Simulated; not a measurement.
# Gd4Ni4O16, PBE +U: a self-consistent calculation at fixed positions

Program: an electronic-structure code (development build), plane waves with its own PAW datasets. The cell is a known structure type with other elements put in, at an estimated volume. It was generated, and needn't be a real material.

## Input

Lengths are in Å, energies in eV and positions fractional. Keys for the starting density, mixing and convergence are left out.

```yaml
crystal:
  lattice:
    - [-3.583833, 3.583833, 3.162387]
    - [7.167666, -7.167666, 6.324774]
    - [3.583833, 3.583833, -3.162387]
  atoms:
    - { symbol: Gd, position: [0.0, 0.0, 0.0], spin: 7.0 }
    - { symbol: Gd, position: [0.0, 0.5, 0.0], spin: 7.0 }
    - { symbol: Gd, position: [0.75, 0.125, 0.5], spin: -7.0 }
    - { symbol: Gd, position: [0.75, 0.625, 0.5], spin: -7.0 }
    - { symbol: Ni, position: [0.5, 0.25, 0.0], spin: 2.0 }
    - { symbol: Ni, position: [0.5, 0.75, 0.0], spin: 2.0 }
    - { symbol: Ni, position: [0.25, 0.375, 0.5], spin: -2.0 }
    - { symbol: Ni, position: [0.25, 0.875, 0.5], spin: -2.0 }
    - { symbol: O, position: [0.5057, 0.17605, 0.1536] }
    - { symbol: O, position: [0.5057, 0.67605, 0.1536] }
    - { symbol: O, position: [0.1021, 0.22425, 0.3464] }
    - { symbol: O, position: [0.1021, 0.72425, 0.3464] }
    - { symbol: O, position: [0.1985, 0.17605, 0.8464] }
    - { symbol: O, position: [0.1985, 0.67605, 0.8464] }
    - { symbol: O, position: [0.1021, 0.37785, 0.6536] }
    - { symbol: O, position: [0.1021, 0.87785, 0.6536] }
    - { symbol: O, position: [0.2443, 0.44895, 0.3464] }
    - { symbol: O, position: [0.2443, 0.94895, 0.3464] }
    - { symbol: O, position: [0.6479, 0.24715, 0.8464] }
    - { symbol: O, position: [0.6479, 0.74715, 0.8464] }
    - { symbol: O, position: [0.5515, 0.44895, 0.6536] }
    - { symbol: O, position: [0.5515, 0.94895, 0.6536] }
    - { symbol: O, position: [0.6479, 0.40075, 0.1536] }
    - { symbol: O, position: [0.6479, 0.90075, 0.1536] }
kpoints:
  mp_grid: { grid: [4, 2, 4], shift: [0.5, 0.5, 0.5] }
magnetization:
  spin_polarized: true
scf:
  occupations: { method: gaussian, width: 0.0387 }
hamiltonian:
  pseudopotentials: { kind: paw }
  xc: pbe
  hubbard:
    sites:
      - { species: Gd, l: f, u_eff: 3.55 }
      - { species: Ni, l: d, u_eff: 6.91 }
    projectors: atomic
basis:
  ecutwfc: 420
```

## Result

- Free energy: -69715.6634 eV per cell, -2904.8193 eV per atom (its zero depends on the PAW datasets)
- Energy extrapolated to zero smearing: -69715.6634 eV per cell
- Valence electrons: 240
- k-points at the start of the run: 12
- Spin: collinear

Electrons near each atom are the smooth valence density's integral over a sphere (radii in Å: Gd 1.40, Ni 1.38, O 0.95). The spheres may overlap, only waves up to 11 Å⁻¹ are summed, and the values aren't ionic charges. The spin moments are the program's own, from other spheres that don't overlap.

| Atom | Electrons | Spin moment, μB |
|---|---|---|
| Gd 1 | 15.51 | 6.91 |
| Gd 2 | 15.51 | 6.91 |
| Gd 3 | 15.51 | -6.91 |
| Gd 4 | 15.51 | -6.91 |
| Ni 5 | 24.63 | 0.35 |
| Ni 6 | 24.63 | 0.35 |
| Ni 7 | 24.63 | -0.35 |
| Ni 8 | 24.63 | -0.35 |
| O 9 | 6.06 | 0.07 |
| O 10 | 6.06 | 0.07 |
| O 11 | 6.06 | -0.07 |
| O 12 | 6.06 | -0.07 |
| O 13 | 6.06 | 0.07 |
| O 14 | 6.06 | 0.07 |
| O 15 | 6.06 | -0.07 |
| O 16 | 6.06 | -0.07 |
| O 17 | 6.06 | -0.07 |
| O 18 | 6.06 | -0.07 |
| O 19 | 6.06 | 0.07 |
| O 20 | 6.06 | 0.07 |
| O 21 | 6.06 | -0.07 |
| O 22 | 6.06 | -0.07 |
| O 23 | 6.06 | 0.07 |
| O 24 | 6.06 | 0.07 |

Long-wave Fourier components of the smooth valence density, as its integral over the cell times exp(-iG·r), in electrons:

| h k l | d, Å | Re | Im |
|---|---|---|---|
| 0 2 0 | 4.742 | -16.6 | 16.6 |
| 0 2 -1 | 4.742 | -16.6 | -16.6 |
| 1 0 0 | 4.742 | -16.6 | -16.6 |
| 1 0 -1 | 4.742 | -16.6 | 16.6 |
| 1 -2 1 | 3.584 | 130 | 0.00 |
| 1 -2 -1 | 3.584 | 130 | 0.00 |
| 0 2 1 | 2.859 | -21.0 | -21.0 |
| 0 2 -2 | 2.859 | -21.0 | 21.0 |
| 1 0 1 | 2.859 | -21.0 | 21.0 |
| 1 0 -2 | 2.859 | -21.0 | -21.0 |
| 1 -4 0 | 2.859 | -21.0 | 21.0 |
| 1 -4 1 | 2.859 | -21.0 | -21.0 |
| 2 -2 0 | 2.859 | -21.0 | 21.0 |
| 2 -2 -1 | 2.859 | -21.0 | -21.0 |

This state isn't known to be the ground state.
